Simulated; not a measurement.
# SBeO4, r2SCANh: a self-consistent calculation at fixed positions

Program: an electronic-structure code (development build), plane waves with its own PAW datasets. The cell is strained, with displaced atoms. It was generated, and needn't be a real material.

## Input

Lengths are in Å, energies in eV and positions fractional. Keys for the starting density, mixing and convergence are left out.

```yaml
crystal:
  lattice:
    - [0.114472, 4.61882, -0.003066]
    - [4.494334, 0.114472, 0.040052]
    - [2.273628, 2.369002, -3.440252]
  atoms:
    - { symbol: S, position: [0.026234, 0.998008, 0.963587] }
    - { symbol: Be, position: [0.730009, 0.238804, 0.534555] }
    - { symbol: O, position: [0.399876, 0.989083, 0.778361] }
    - { symbol: O, position: [0.969564, 0.115721, 0.268788] }
    - { symbol: O, position: [0.875393, 0.261218, 0.734415] }
    - { symbol: O, position: [0.729082, 0.602023, 0.297478] }
kpoints:
  mp_grid: { grid: [3, 3, 3], shift: [0, 0, 0] }
magnetization:
  spin_polarized: false
scf:
  occupations: { method: fermi_dirac }
hamiltonian:
  pseudopotentials: { kind: paw }
  xc: r2scanh
basis:
  ecutwfc: 500
```

## Result

The hybrid ran on the mesh above. Its free energy and density were then corrected to a 5×5×5 mesh, by adding the change that an r2SCAN run showed between the two meshes.

- Free energy: -3270.4525 eV per cell, -545.0754 eV per atom (its zero depends on the PAW datasets)
- Valence electrons: 32
- k-points at the start of the run: 14
- Spin: not polarised

Electrons near each atom are the smooth valence density's integral over a sphere (radii in Å: S 1.32, Be 1.31, O 0.95). The spheres may overlap, only waves up to 11 Å⁻¹ are summed, and the values aren't ionic charges.

| Atom | Electrons |
|---|---|
| S 1 | 7.89 |
| Be 2 | 7.14 |
| O 3 | 6.03 |
| O 4 | 5.85 |
| O 5 | 5.91 |
| O 6 | 5.82 |

Long-wave Fourier components of the smooth valence density, as the integral over the cell of the density times exp(-iG·r), in electrons:

| h k l | d, Å | Re | Im |
|---|---|---|---|
| 1 0 1 | 3.842 | 6.62 | -7.86 |
| 1 0 0 | 3.835 | 6.73 | 6.89 |
| 0 1 0 | 3.797 | 7.42 | -5.75 |
| 0 1 1 | 3.736 | 8.73 | 6.09 |
| 0 0 1 | 3.458 | 0.35 | 0.70 |
| 1 1 1 | 3.302 | 1.28 | -0.86 |
| 1 -1 0 | 3.140 | 0.40 | 0.56 |
| 1 1 0 | 2.402 | 2.50 | -10.7 |
| 1 1 2 | 2.374 | 2.64 | 8.19 |
| 1 -1 1 | 2.341 | 0.10 | -10.6 |
| 1 -1 -1 | 2.309 | 0.14 | 9.76 |
| 2 0 1 | 2.307 | -4.35 | 1.40 |
| 0 2 1 | 2.245 | -5.60 | 0.31 |
| 0 1 -1 | 2.066 | -0.88 | -3.12 |

This state isn't known to be the ground state.
